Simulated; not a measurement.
# Dy2Ni4B4, a composed functional: a self-consistent calculation at fixed positions

Program: an electronic-structure code (development build), plane waves with its own PAW datasets. The cell is a slab in vacuum. It was generated, and needn't be a real material.

## Input

Lengths are in Å, energies in eV and positions fractional. Keys for the starting density, mixing and convergence are left out.

```yaml
crystal:
  lattice:
    - [5.008382, 0.0, 0.0]
    - [2.526091, 4.703492, 0.0]
    - [0.0, 0.0, 12.519529]
  atoms:
    - { symbol: Dy, position: [0.369842, 0.991006, 0.148724] }
    - { symbol: Dy, position: [0.859154, 0.996452, 0.347251] }
    - { symbol: Ni, position: [0.380817, 0.510319, 0.046284] }
    - { symbol: Ni, position: [0.8715, 0.515313, 0.251279] }
    - { symbol: Ni, position: [0.8783, 0.5006, 0.045473] }
    - { symbol: Ni, position: [0.363263, 0.514765, 0.240363] }
    - { symbol: B, position: [0.762311, 0.233249, 0.14503] }
    - { symbol: B, position: [0.239311, 0.250488, 0.348638] }
    - { symbol: B, position: [0.983139, 0.752665, 0.147731] }
    - { symbol: B, position: [0.495006, 0.753552, 0.343626] }
kpoints:
  mp_grid: { grid: [4, 4, 1], shift: [0.5, 0.5, 0.0] }
magnetization:
  spin_polarized: false
scf:
  occupations: { method: cold, width: 0.0971 }
  lower_state_search: "off"
hamiltonian:
  pseudopotentials: { kind: paw }
  xc: { exchange: { rpbe: 0.35, slater: 0.65 }, correlation: vwn5 }
basis:
  ecutwfc: 420
```

## Result

- Free energy: -44835.3581 eV per cell, -4483.5358 eV per atom (its zero depends on the PAW datasets)
- Energy extrapolated to zero smearing: -44835.3381 eV per cell
- Valence electrons: 124
- k-points at the start of the run: 8
- Spin: not polarised

Electrons near each atom are the smooth valence density's integral over a sphere (radii in Å: Dy 1.40, Ni 1.38, B 1.15). The spheres may overlap, only waves up to 11 Å⁻¹ are summed, and the values aren't ionic charges.

| Atom | Electrons |
|---|---|
| Dy 1 | 17.99 |
| Dy 2 | 17.93 |
| Ni 3 | 17.61 |
| Ni 4 | 18.15 |
| Ni 5 | 17.62 |
| Ni 6 | 18.08 |
| B 7 | 2.64 |
| B 8 | 2.43 |
| B 9 | 2.78 |
| B 10 | 2.51 |

Long-wave Fourier components of the smooth valence density, as its integral over the cell times exp(-iG·r), in electrons:

| h k l | d, Å | Re | Im |
|---|---|---|---|
| 0 0 1 | 12.520 | 35.5 | -86.0 |
| 0 0 2 | 6.260 | -19.8 | -20.4 |
| 0 1 0 | 4.704 | -31.0 | 5.39 |
| 1 1 0 | 4.429 | -0.41 | -0.08 |
| 1 0 0 | 4.412 | -0.11 | 0.46 |
| 0 1 1 | 4.403 | -25.9 | 15.8 |
| 0 1 -1 | 4.403 | -34.6 | -12.9 |
| 1 1 1 | 4.176 | -6.60 | -10.8 |
| 1 1 -1 | 4.176 | -8.04 | -12.1 |
| 0 0 3 | 4.173 | 18.1 | -4.30 |
| 1 0 1 | 4.161 | -9.86 | -11.5 |
| 1 0 -1 | 4.161 | -10.4 | -11.1 |
| 0 1 2 | 3.760 | -3.62 | 15.0 |
| 0 1 -2 | 3.760 | -6.11 | -20.0 |

This state isn't known to be the ground state.
